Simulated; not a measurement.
# O6Bi2Ag2, a composed functional: a self-consistent calculation at fixed positions

Program: an electronic-structure code (development build), plane waves with its own PAW datasets. The cell is strained, with displaced atoms. It was generated, and needn't be a real material.

## Input

Lengths are in Å, energies in eV and positions fractional. Keys for the starting density, mixing and convergence are left out.

```yaml
crystal:
  lattice:
    - [5.735829, -0.029771, -0.061802]
    - [-2.893697, 4.825064, -0.043072]
    - [-0.041673, -3.288136, 5.387789]
  atoms:
    - { symbol: O, position: [0.543779, 0.487258, 0.794583] }
    - { symbol: O, position: [0.297786, 0.839039, 0.781096] }
    - { symbol: O, position: [0.934768, 0.236011, 0.796383] }
    - { symbol: O, position: [0.467633, 0.53873, 0.227167] }
    - { symbol: O, position: [0.674013, 0.133411, 0.203814] }
    - { symbol: O, position: [0.05959, 0.792955, 0.251604] }
    - { symbol: Bi, position: [0.317561, 0.683857, 0.001969] }
    - { symbol: Bi, position: [0.643945, 0.327475, 0.007461] }
    - { symbol: Ag, position: [0.133375, 0.242476, 0.375331] }
    - { symbol: Ag, position: [0.842845, 0.735894, 0.590839] }
kpoints:
  mp_grid: { grid: [4, 5, 4], shift: [0.0, 0.0, 0.0] }
magnetization:
  spin_polarized: false
scf:
  occupations: { method: fermi_dirac }
  lower_state_search: "off"
hamiltonian:
  pseudopotentials: { kind: paw }
  xc:
    exchange: { pbe: { weight: 1.0, kappa: 0.841, mu: 0.145 } }
    correlation: pbesol
basis:
  ecutwfc: 420
```

## Result

- Free energy: -43010.9226 eV per cell, -4301.0923 eV per atom (its zero depends on the PAW datasets)
- Energy extrapolated to zero smearing: -43010.8957 eV per cell
- Valence electrons: 104
- k-points at the start of the run: 42
- Spin: not polarised

Electrons near each atom are the smooth valence density's integral over a sphere (radii in Å: O 0.95, Bi 1.40, Ag 1.40). The spheres may overlap, only waves up to 11 Å⁻¹ are summed, and the values aren't ionic charges.

| Atom | Electrons |
|---|---|
| O 1 | 5.58 |
| O 2 | 5.70 |
| O 3 | 5.61 |
| O 4 | 5.62 |
| O 5 | 5.72 |
| O 6 | 5.59 |
| Bi 7 | 13.31 |
| Bi 8 | 13.22 |
| Ag 9 | 17.95 |
| Ag 10 | 17.86 |

Long-wave Fourier components of the smooth valence density, as its integral over the cell times exp(-iG·r), in electrons:

| h k l | d, Å | Re | Im |
|---|---|---|---|
| 0 0 1 | 5.336 | 4.26 | -3.66 |
| 1 -1 0 | 4.733 | 10.2 | -1.51 |
| 0 1 -1 | 4.645 | 6.84 | -0.88 |
| 1 0 0 | 4.642 | 3.45 | 0.29 |
| 1 0 -1 | 4.246 | -15.1 | -1.17 |
| 1 -1 1 | 4.204 | -21.9 | -1.84 |
| 0 1 0 | 4.067 | -11.5 | 1.46 |
| 0 1 -2 | 3.123 | -29.5 | 3.09 |
| 1 -1 -1 | 3.117 | -32.0 | 3.25 |
| 1 0 1 | 3.049 | -31.2 | -3.49 |
| 2 -1 0 | 2.867 | 27.3 | 5.44 |
| 1 -2 1 | 2.811 | 24.2 | 3.23 |
| 1 1 -1 | 2.785 | 26.8 | 1.18 |
| 1 0 -2 | 2.724 | -21.3 | -0.46 |

This state isn't known to be the ground state.
